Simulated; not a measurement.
# Se2InTl, a composed functional: a self-consistent calculation at fixed positions

Program: an electronic-structure code (development build), plane waves with its own PAW datasets. The cell is a crystal's, with a point defect. It was generated, and needn't be a real material.

## Input

Lengths are in Å, energies in eV and positions fractional. Keys for the starting density, mixing and convergence are left out.

```yaml
crystal:
  lattice:
    - [2.123438, 3.673299, -0.018866]
    - [-2.136801, 3.681014, -0.008262]
    - [-0.014161, -2.478928, 7.555968]
  atoms:
    - { symbol: Se, position: [0.266394, 0.223668, 0.731625] }
    - { symbol: Se, position: [0.771673, 0.721675, 0.271699] }
    - { symbol: In, position: [0.506409, 0.490142, 0.495551] }
    - { symbol: Tl, position: [0.982389, 0.989913, 0.000332] }
kpoints:
  mp_grid: { grid: [3, 3, 2], shift: [0, 0, 0] }
magnetization:
  spin_polarized: false
scf:
  occupations: { method: fermi_dirac }
hamiltonian:
  pseudopotentials: { kind: paw }
  xc:
    exchange: hjs_pbesol
    correlation: pbesol
    exx: { coeff: 0.178, omega: 0.186 }
basis:
  ecutwfc: 420
```

## Result

The hybrid ran on the mesh above. Its free energy and density were then corrected to a 5×5×3 mesh, by adding the change that a PBEsol run showed between the two meshes.

- Free energy: -27737.4802 eV per cell, -6934.3701 eV per atom (its zero depends on the PAW datasets)
- Valence electrons: 58
- k-points at the start of the run: 10
- Spin: not polarised

Electrons near each atom are the smooth valence density's integral over a sphere (radii in Å: Se 1.40, In 1.40, Tl 1.40). The spheres may overlap, only waves up to 11 Å⁻¹ are summed, and the values aren't ionic charges.

| Atom | Electrons |
|---|---|
| Se 1 | 14.87 |
| Se 2 | 14.88 |
| In 3 | 11.12 |
| Tl 4 | 11.18 |

Long-wave Fourier components of the smooth valence density, as the integral over the cell of the density times exp(-iG·r), in electrons:

| h k l | d, Å | Re | Im |
|---|---|---|---|
| 0 0 1 | 7.547 | -3.87 | -0.30 |
| 0 0 2 | 3.773 | -6.68 | 0.95 |
| 0 1 0 | 3.644 | -0.54 | -0.03 |
| 1 1 -1 | 3.634 | 2.29 | 1.66 |
| 1 0 0 | 3.628 | -0.04 | 1.20 |
| 0 1 -1 | 3.510 | -6.82 | -3.47 |
| 1 0 -1 | 3.508 | -7.19 | 2.90 |
| 1 1 0 | 3.490 | -7.50 | 0.32 |
| 1 1 -2 | 3.094 | 36.2 | 2.57 |
| 0 1 1 | 3.093 | 36.5 | 4.66 |
| 1 0 1 | 3.074 | 36.4 | -2.18 |
| 1 0 -2 | 2.867 | 4.29 | 0.96 |
| 0 1 -2 | 2.861 | 4.66 | 1.45 |
| 1 1 1 | 2.844 | 2.16 | 0.88 |

This state isn't known to be the ground state.
